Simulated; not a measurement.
# Gd4Ge6Li4, r2SCAN: a self-consistent calculation at fixed positions

Program: an electronic-structure code (development build), plane waves with its own PAW datasets. The cell is a known structure type with other elements put in, at an estimated volume. It was generated, and needn't be a real material.

## Input

Lengths are in Å, energies in eV and positions fractional. Keys for the starting density, mixing and convergence are left out.

```yaml
crystal:
  lattice:
    - [4.53985971, 0.0, 0.0]
    - [2.26992935, -9.51886618, 0.0]
    - [0.0, 0.0, -7.02154733]
  atoms:
    - { symbol: Gd, position: [0.44819, 0.10362, 0.75] }
    - { symbol: Gd, position: [0.55181, 0.89638, 0.25] }
    - { symbol: Gd, position: [0.65983, 0.68034, 0.75] }
    - { symbol: Gd, position: [0.34017, 0.31966, 0.25] }
    - { symbol: Ge, position: [0.06051, 0.87898, 0.93006] }
    - { symbol: Ge, position: [0.93949, 0.12102, 0.43006] }
    - { symbol: Ge, position: [0.93949, 0.12102, 0.06994] }
    - { symbol: Ge, position: [0.06051, 0.87898, 0.56994] }
    - { symbol: Ge, position: [0.28014, 0.43972, 0.75] }
    - { symbol: Ge, position: [0.71986, 0.56028, 0.25] }
    - { symbol: Li, position: [0.1898, 0.6204, 0.44] }
    - { symbol: Li, position: [0.8102, 0.3796, 0.94] }
    - { symbol: Li, position: [0.8102, 0.3796, 0.56] }
    - { symbol: Li, position: [0.1898, 0.6204, 0.06] }
kpoints:
  mp_grid: { grid: [4, 2, 3], shift: [0.0, 0.5, 0.0] }
magnetization:
  spin_polarized: false
scf:
  occupations: { method: gaussian, width: 0.0478 }
  lower_state_search: standard
hamiltonian:
  pseudopotentials: { kind: paw }
  xc: r2scan
basis:
  ecutwfc: 500
```

## Result

- Free energy: -64000.6468 eV per cell, -4571.4748 eV per atom (its zero depends on the PAW datasets)
- Energy extrapolated to zero smearing: -64000.6371 eV per cell
- Valence electrons: 168
- k-points at the start of the run: 12 (the crystal's symmetry wasn't imposed)
- Spin: not polarised

Electrons near each atom are the smooth valence density's integral over a sphere (radii in Å: Gd 1.40, Ge 1.40, Li 1.40). The spheres may overlap, only waves up to 11 Å⁻¹ are summed, and the values aren't ionic charges.

| Atom | Electrons |
|---|---|
| Gd 1 | 15.78 |
| Gd 2 | 15.78 |
| Gd 3 | 15.82 |
| Gd 4 | 15.82 |
| Ge 5 | 13.05 |
| Ge 6 | 13.05 |
| Ge 7 | 13.05 |
| Ge 8 | 13.05 |
| Ge 9 | 12.92 |
| Ge 10 | 12.92 |
| Li 11 | 2.83 |
| Li 12 | 2.83 |
| Li 13 | 2.83 |
| Li 14 | 2.83 |

Long-wave Fourier components of the smooth valence density, as its integral over the cell times exp(-iG·r), in electrons:

| h k l | d, Å | Re | Im |
|---|---|---|---|
| 0 1 0 | 9.519 | 18.1 | 0.00 |
| 0 1 1 | 5.651 | -11.8 | 0.00 |
| 0 1 -1 | 5.651 | 11.8 | 0.00 |
| 0 2 0 | 4.759 | 9.70 | 0.00 |
| 1 0 0 | 4.416 | 1.75 | 0.00 |
| 1 1 0 | 4.416 | 1.76 | 0.00 |
| 0 2 1 | 3.940 | 6.59 | 0.00 |
| 0 2 -1 | 3.940 | -6.59 | 0.00 |
| 1 0 1 | 3.738 | 12.6 | 0.00 |
| 1 0 -1 | 3.738 | -12.6 | 0.00 |
| 1 1 1 | 3.738 | -12.6 | 0.00 |
| 1 1 -1 | 3.738 | 12.6 | 0.00 |
| 1 -1 0 | 3.692 | 32.5 | 0.00 |
| 1 2 0 | 3.692 | 32.5 | 0.00 |

This state isn't known to be the ground state.
